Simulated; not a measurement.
# AgSbLi2CaB6, PBE: a self-consistent calculation at fixed positions

Program: an electronic-structure code (development build), plane waves with its own PAW datasets. The cell is a stack of two films. It was generated, and needn't be a real material.

## Input

Lengths are in Å, energies in eV and positions fractional. Keys for the starting density, mixing and convergence are left out.

```yaml
crystal:
  lattice:
    - [6.233858, -0.116706, 0.077469]
    - [-0.082524, 4.439925, -0.072939]
    - [0.072145, -0.096064, 5.614533]
  atoms:
    - { symbol: Ag, position: [0.021214, 0.96966, 0.231343] }
    - { symbol: Sb, position: [0.270874, 0.522762, 0.212406] }
    - { symbol: Li, position: [0.537261, 0.033844, 0.211925] }
    - { symbol: Li, position: [0.773007, 0.50345, 0.196056] }
    - { symbol: Ca, position: [0.433624, 0.340438, 0.569093] }
    - { symbol: B, position: [0.293531, 0.80317, 0.873607] }
    - { symbol: B, position: [0.098756, 0.810033, 0.678081] }
    - { symbol: B, position: [0.926044, 0.542613, 0.528726] }
    - { symbol: B, position: [0.920069, 0.12853, 0.581865] }
    - { symbol: B, position: [0.588635, 0.85696, 0.881221] }
    - { symbol: B, position: [0.804643, 0.847648, 0.71669] }
kpoints:
  mp_grid: { grid: [3, 4, 3], shift: [0.0, 0.0, 0.0] }
magnetization:
  spin_polarized: false
scf:
  occupations: { method: gaussian, width: 0.0101 }
  lower_state_search: "off"
hamiltonian:
  pseudopotentials: { kind: paw }
  xc: pbe
basis:
  ecutwfc: 420
```

## Result

- Free energy: -17230.6990 eV per cell, -1566.4272 eV per atom (its zero depends on the PAW datasets)
- Energy extrapolated to zero smearing: -17230.6990 eV per cell
- Valence electrons: 68
- k-points at the start of the run: 19
- Spin: not polarised

Electrons near each atom are the smooth valence density's integral over a sphere (radii in Å: Ag 1.40, Sb 1.40, Li 1.40, Ca 1.40, B 1.15). The spheres may overlap, only waves up to 11 Å⁻¹ are summed, and the values aren't ionic charges.

| Atom | Electrons |
|---|---|
| Ag 1 | 18.24 |
| Sb 2 | 13.40 |
| Li 3 | 3.05 |
| Li 4 | 2.86 |
| Ca 5 | 8.68 |
| B 6 | 2.91 |
| B 7 | 3.07 |
| B 8 | 2.85 |
| B 9 | 3.00 |
| B 10 | 2.85 |
| B 11 | 3.29 |

Long-wave Fourier components of the smooth valence density, as its integral over the cell times exp(-iG·r), in electrons:

| h k l | d, Å | Re | Im |
|---|---|---|---|
| 1 0 0 | 6.229 | 9.94 | -13.2 |
| 0 0 1 | 5.611 | -3.59 | -20.5 |
| 0 1 0 | 4.436 | 3.35 | 4.42 |
| 1 0 1 | 4.221 | -8.81 | -14.3 |
| 1 0 -1 | 4.119 | 10.7 | 11.0 |
| 1 -1 0 | 3.678 | 15.1 | 1.29 |
| 1 1 0 | 3.552 | 15.7 | 15.6 |
| 0 1 -1 | 3.537 | 2.12 | 9.63 |
| 0 1 1 | 3.425 | 5.12 | 4.55 |
| 1 -1 1 | 3.136 | -0.31 | -3.04 |
| 2 0 0 | 3.115 | 7.60 | 4.36 |
| 1 -1 -1 | 3.019 | -7.70 | 13.1 |
| 1 1 -1 | 3.018 | -4.82 | 7.92 |
| 1 1 1 | 2.985 | 5.44 | -16.0 |

This state isn't known to be the ground state.
